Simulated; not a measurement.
# Ca2Sn2Si2O10, r2SCAN: a self-consistent calculation at fixed positions

Program: an electronic-structure code (development build), plane waves with its own PAW datasets. The cell is a slab in vacuum. It was generated, and needn't be a real material.

## Input

Lengths are in Å, energies in eV and positions fractional. Keys for the starting density, mixing and convergence are left out.

```yaml
crystal:
  lattice:
    - [6.914182, 0.0, 0.0]
    - [0.88061, 5.168032, 0.0]
    - [0.0, 0.0, 22.07238524]
  atoms:
    - { symbol: Ca, position: [0.74838, 0.847298, 0.38509658] }
    - { symbol: Ca, position: [0.389137, 0.936748, 0.55334559] }
    - { symbol: Sn, position: [0.578503, 0.381104, 0.47196554] }
    - { symbol: Sn, position: [0.072685, 0.386247, 0.46871975] }
    - { symbol: Si, position: [0.263661, 0.862922, 0.39017466] }
    - { symbol: Si, position: [0.89179, 0.958874, 0.53880424] }
    - { symbol: O, position: [0.345448, 0.28138, 0.48754655] }
    - { symbol: O, position: [0.80707, 0.499664, 0.44214834] }
    - { symbol: O, position: [0.100547, 0.094726, 0.40066702] }
    - { symbol: O, position: [0.568082, 0.486162, 0.55126033] }
    - { symbol: O, position: [0.037606, 0.699842, 0.52666982] }
    - { symbol: O, position: [0.798238, 0.906348, 0.61490342] }
    - { symbol: O, position: [0.738918, 0.025901, 0.48440248] }
    - { symbol: O, position: [0.015238, 0.138702, 0.5436835] }
    - { symbol: O, position: [0.426861, 0.723309, 0.44738759] }
    - { symbol: O, position: [0.134451, 0.582145, 0.39278767] }
kpoints:
  mp_grid: { grid: [3, 4, 1], shift: [0.5, 0.0, 0.0] }
magnetization:
  spin_polarized: false
scf:
  occupations: { method: fermi_dirac, width: 0.0176 }
  lower_state_search: "off"
hamiltonian:
  pseudopotentials: { kind: paw }
  xc: r2scan
efield:
  axis: 3
  dipole_correction: true
basis:
  ecutwfc: 500
```

## Result

- Free energy: -22684.7904 eV per cell, -1417.7994 eV per atom (its zero depends on the PAW datasets)
- Energy extrapolated to zero smearing: -22684.7814 eV per cell
- Valence electrons: 116
- k-points at the start of the run: 7
- Spin: not polarised

Electrons near each atom are the smooth valence density's integral over a sphere (radii in Å: Ca 1.40, Sn 1.40, Si 1.40, O 0.95). The spheres may overlap, only waves up to 11 Å⁻¹ are summed, and the values aren't ionic charges.

| Atom | Electrons |
|---|---|
| Ca 1 | 8.39 |
| Ca 2 | 8.30 |
| Sn 3 | 13.62 |
| Sn 4 | 12.84 |
| Si 5 | 5.36 |
| Si 6 | 8.40 |
| O 7 | 5.94 |
| O 8 | 5.89 |
| O 9 | 5.90 |
| O 10 | 5.68 |
| O 11 | 5.89 |
| O 12 | 5.44 |
| O 13 | 5.94 |
| O 14 | 6.07 |
| O 15 | 5.80 |
| O 16 | 5.73 |

Long-wave Fourier components of the smooth valence density, as its integral over the cell times exp(-iG·r), in electrons:

| h k l | d, Å | Re | Im |
|---|---|---|---|
| 0 0 1 | 22.072 | -105 | -13.6 |
| 0 0 2 | 11.036 | 77.0 | 21.4 |
| 0 0 3 | 7.357 | -43.4 | -20.9 |
| 1 0 0 | 6.816 | 5.35 | 4.33 |
| 1 0 1 | 6.513 | -6.49 | -6.62 |
| 1 0 -1 | 6.513 | -0.68 | 0.33 |
| 1 0 2 | 5.799 | 2.94 | 5.63 |
| 1 0 -2 | 5.799 | -4.49 | -5.07 |
| 0 0 4 | 5.518 | 16.0 | 14.0 |
| 0 1 0 | 5.168 | -2.92 | -0.61 |
| 0 1 1 | 5.032 | 5.85 | 9.53 |
| 0 1 -1 | 5.032 | 3.86 | -2.64 |
| 1 0 3 | 5.000 | 3.82 | -2.04 |
| 1 0 -3 | 5.000 | 7.12 | 7.16 |

This state isn't known to be the ground state.
